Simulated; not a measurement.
# CsF3Pb, r2SCAN: a self-consistent calculation at fixed positions

Program: an electronic-structure code (development build), plane waves with its own PAW datasets. The cell is strained, with displaced atoms. It was generated, and needn't be a real material.

## Input

Lengths are in Å, energies in eV and positions fractional. Keys for the starting density, mixing and convergence are left out.

```yaml
crystal:
  lattice:
    - [4.686685, -0.007282, 0.014719]
    - [-0.007282, 4.728606, -0.014863]
    - [0.014719, -0.014863, 4.738335]
  atoms:
    - { symbol: Cs, position: [0.478583, 0.463771, 0.476063] }
    - { symbol: F, position: [0.497728, 0.028144, 0.02547] }
    - { symbol: F, position: [0.943719, 0.446443, 0.979703] }
    - { symbol: F, position: [0.023726, 0.987859, 0.514905] }
    - { symbol: Pb, position: [0.028394, 0.016689, 0.958843] }
kpoints:
  mp_grid: { grid: [4, 4, 4], shift: [0.5, 0.5, 0.0] }
magnetization:
  spin_polarized: false
scf:
  occupations: { method: fermi_dirac }
  lower_state_search: "off"
hamiltonian:
  pseudopotentials: { kind: paw }
  xc: r2scan
basis:
  ecutwfc: 500
```

## Result

- Free energy: -20040.1900 eV per cell, -4008.0380 eV per atom (its zero depends on the PAW datasets)
- Energy extrapolated to zero smearing: -20040.1900 eV per cell
- Valence electrons: 44
- k-points at the start of the run: 32
- Spin: not polarised

Electrons near each atom are the smooth valence density's integral over a sphere (radii in Å: Cs 1.40, F 0.96, Pb 1.40). The spheres may overlap, only waves up to 11 Å⁻¹ are summed, and the values aren't ionic charges.

| Atom | Electrons |
|---|---|
| Cs 1 | 6.68 |
| F 2 | 6.73 |
| F 3 | 6.75 |
| F 4 | 6.75 |
| Pb 5 | 12.09 |

Long-wave Fourier components of the smooth valence density, as the integral over the cell of the density times exp(-iG·r), in electrons:

| h k l | d, Å | Re | Im |
|---|---|---|---|
| 0 0 1 | 4.738 | 11.0 | 2.16 |
| 0 1 0 | 4.729 | 11.7 | -5.03 |
| 1 0 0 | 4.687 | 10.8 | -1.36 |
| 0 1 -1 | 3.357 | 5.80 | -4.83 |
| 1 0 1 | 3.342 | 5.46 | 6.62 |
| 0 1 1 | 3.337 | 5.98 | -1.83 |
| 1 -1 0 | 3.334 | 5.94 | -3.55 |
| 1 1 0 | 3.324 | 6.87 | -4.12 |
| 1 0 -1 | 3.322 | 5.20 | -2.85 |
| 1 -1 1 | 2.738 | -11.2 | 1.74 |
| 1 1 1 | 2.721 | -9.02 | -2.58 |
| 1 1 -1 | 2.721 | -11.4 | -6.79 |
| 1 -1 -1 | 2.715 | -11.2 | -2.20 |
| 0 0 2 | 2.369 | 20.1 | 2.05 |

This state isn't known to be the ground state.
